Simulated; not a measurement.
# Cu4Ni8Sn4, PBE: a self-consistent calculation at fixed positions

Program: an electronic-structure code (development build), plane waves with its own PAW datasets. The cell is disordered. It was generated, and needn't be a real material.

## Input

Lengths are in Å, energies in eV and positions fractional. Keys for the starting density, mixing and convergence are left out.

```yaml
crystal:
  lattice:
    - [6.490126, -0.62606, -0.850105]
    - [-0.710601, 6.375762, -1.202699]
    - [-0.291966, -1.149288, 6.999531]
  atoms:
    - { symbol: Cu, position: [0.058413, 0.70582, 0.333573] }
    - { symbol: Cu, position: [0.127421, 0.400921, 0.481124] }
    - { symbol: Cu, position: [0.765329, 0.105425, 0.266448] }
    - { symbol: Cu, position: [0.64203, 0.158639, 0.671498] }
    - { symbol: Ni, position: [0.488777, 0.215384, 0.026483] }
    - { symbol: Ni, position: [0.404742, 0.432267, 0.798005] }
    - { symbol: Ni, position: [0.601942, 0.763424, 0.39043] }
    - { symbol: Ni, position: [0.737246, 0.684812, 0.063138] }
    - { symbol: Ni, position: [0.3878, 0.842973, 0.104085] }
    - { symbol: Ni, position: [0.148422, 0.112538, 0.137295] }
    - { symbol: Ni, position: [0.882711, 0.32051, 0.039648] }
    - { symbol: Ni, position: [0.992392, 0.067657, 0.579153] }
    - { symbol: Sn, position: [0.829561, 0.892011, 0.817753] }
    - { symbol: Sn, position: [0.51696, 0.370679, 0.426751] }
    - { symbol: Sn, position: [0.030855, 0.570248, 0.845605] }
    - { symbol: Sn, position: [0.399714, 0.797916, 0.70097] }
kpoints:
  mp_grid: { grid: [3, 3, 3], shift: [0.5, 0.0, 0.0] }
magnetization:
  spin_polarized: false
scf:
  occupations: { method: fermi_dirac }
  lower_state_search: "off"
hamiltonian:
  pseudopotentials: { kind: paw }
  xc: pbe
basis:
  ecutwfc: 420
```

## Result

- Free energy: -97309.4754 eV per cell, -6081.8422 eV per atom (its zero depends on the PAW datasets)
- Energy extrapolated to zero smearing: -97309.2093 eV per cell
- Valence electrons: 276
- k-points at the start of the run: 14
- Spin: not polarised

Electrons near each atom are the smooth valence density's integral over a sphere (radii in Å: Cu 1.40, Ni 1.38, Sn 1.40). The spheres may overlap, only waves up to 11 Å⁻¹ are summed, and the values aren't ionic charges.

| Atom | Electrons |
|---|---|
| Cu 1 | 18.29 |
| Cu 2 | 18.60 |
| Cu 3 | 18.51 |
| Cu 4 | 18.58 |
| Ni 5 | 17.44 |
| Ni 6 | 17.48 |
| Ni 7 | 17.44 |
| Ni 8 | 17.50 |
| Ni 9 | 17.45 |
| Ni 10 | 17.44 |
| Ni 11 | 17.57 |
| Ni 12 | 17.35 |
| Sn 13 | 12.48 |
| Sn 14 | 12.29 |
| Sn 15 | 12.32 |
| Sn 16 | 12.32 |

Long-wave Fourier components of the smooth valence density, as the integral over the cell of the density times exp(-iG·r), in electrons:

| h k l | d, Å | Re | Im |
|---|---|---|---|
| 0 0 1 | 6.511 | 10.4 | -15.4 |
| 1 0 0 | 6.301 | -3.62 | 18.6 |
| 0 1 0 | 5.962 | 11.2 | -13.8 |
| 0 1 -1 | 5.544 | -8.69 | 11.1 |
| 1 0 -1 | 5.155 | -15.9 | 20.2 |
| 1 -1 0 | 4.982 | -4.62 | 24.8 |
| 1 -1 1 | 4.232 | -13.0 | -28.1 |
| 1 1 -1 | 4.096 | 15.8 | -36.5 |
| 1 0 1 | 4.085 | -6.61 | -5.32 |
| 1 1 0 | 3.882 | 2.11 | 17.2 |
| 0 1 1 | 3.755 | 12.7 | -13.8 |
| 1 -1 -1 | 3.729 | -1.68 | -36.7 |
| 0 1 -2 | 3.448 | 9.99 | 27.4 |
| 0 0 2 | 3.256 | 9.40 | -15.3 |

This state isn't known to be the ground state. Spin polarisation was switched off, and a magnetic state may lie much lower.
